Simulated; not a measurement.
# Ca2Mn2Bi4, PBE: a self-consistent calculation at fixed positions

Program: an electronic-structure code (development build), plane waves with its own PAW datasets. The cell is disordered. It was generated, and needn't be a real material.

## Input

Lengths are in Å, energies in eV and positions fractional. Keys for the starting density, mixing and convergence are left out.

```yaml
crystal:
  lattice:
    - [6.096162, -1.142677, -0.211135]
    - [-0.015371, 5.487562, 1.791793]
    - [-1.004372, -1.823042, 6.150864]
  atoms:
    - { symbol: Ca, position: [0.337199, 0.039427, 0.886853] }
    - { symbol: Ca, position: [0.201757, 0.519509, 0.634538] }
    - { symbol: Mn, position: [0.791724, 0.409793, 0.289322] }
    - { symbol: Mn, position: [0.67902, 0.957918, 0.496581] }
    - { symbol: Bi, position: [0.380402, 0.604435, 0.19457] }
    - { symbol: Bi, position: [0.037019, 0.899841, 0.252096] }
    - { symbol: Bi, position: [0.703666, 0.664447, 0.878507] }
    - { symbol: Bi, position: [0.861304, 0.194884, 0.899385] }
kpoints:
  mp_grid: { grid: [3, 3, 3], shift: [0.0, 0.5, 0.0] }
magnetization:
  spin_polarized: false
scf:
  occupations: { method: fermi_dirac }
  lower_state_search: "off"
hamiltonian:
  pseudopotentials: { kind: paw }
  xc: pbe
basis:
  ecutwfc: 420
```

## Result

- Free energy: -61012.2025 eV per cell, -7626.5253 eV per atom (its zero depends on the PAW datasets)
- Energy extrapolated to zero smearing: -61011.9591 eV per cell
- Valence electrons: 110
- k-points at the start of the run: 14
- Spin: not polarised

Electrons near each atom are the smooth valence density's integral over a sphere (radii in Å: Ca 1.40, Mn 1.40, Bi 1.40). The spheres may overlap, only waves up to 11 Å⁻¹ are summed, and the values aren't ionic charges.

| Atom | Electrons |
|---|---|
| Ca 1 | 8.47 |
| Ca 2 | 8.45 |
| Mn 3 | 14.02 |
| Mn 4 | 13.98 |
| Bi 5 | 12.91 |
| Bi 6 | 12.87 |
| Bi 7 | 12.93 |
| Bi 8 | 12.96 |

Long-wave Fourier components of the smooth valence density, as its integral over the cell times exp(-iG·r), in electrons:

| h k l | d, Å | Re | Im |
|---|---|---|---|
| 0 0 1 | 6.436 | 7.41 | -10.3 |
| 1 0 0 | 6.044 | 3.30 | 20.5 |
| 0 1 0 | 5.670 | -0.48 | 8.96 |
| 1 0 -1 | 4.722 | 1.58 | 2.58 |
| 1 -1 0 | 4.583 | -2.72 | 13.0 |
| 0 1 1 | 4.260 | 2.58 | 3.91 |
| 0 1 -1 | 4.249 | -9.50 | -9.58 |
| 1 0 1 | 4.146 | 0.55 | -7.64 |
| 1 -1 -1 | 3.924 | 17.8 | -10.8 |
| 1 1 0 | 3.797 | 11.3 | -6.38 |
| 1 -1 1 | 3.568 | -1.67 | -8.60 |
| 1 1 -1 | 3.391 | 10.3 | 2.41 |
| 0 0 2 | 3.218 | -10.5 | 16.9 |
| 1 1 1 | 3.162 | 7.36 | -40.2 |

This state isn't known to be the ground state.
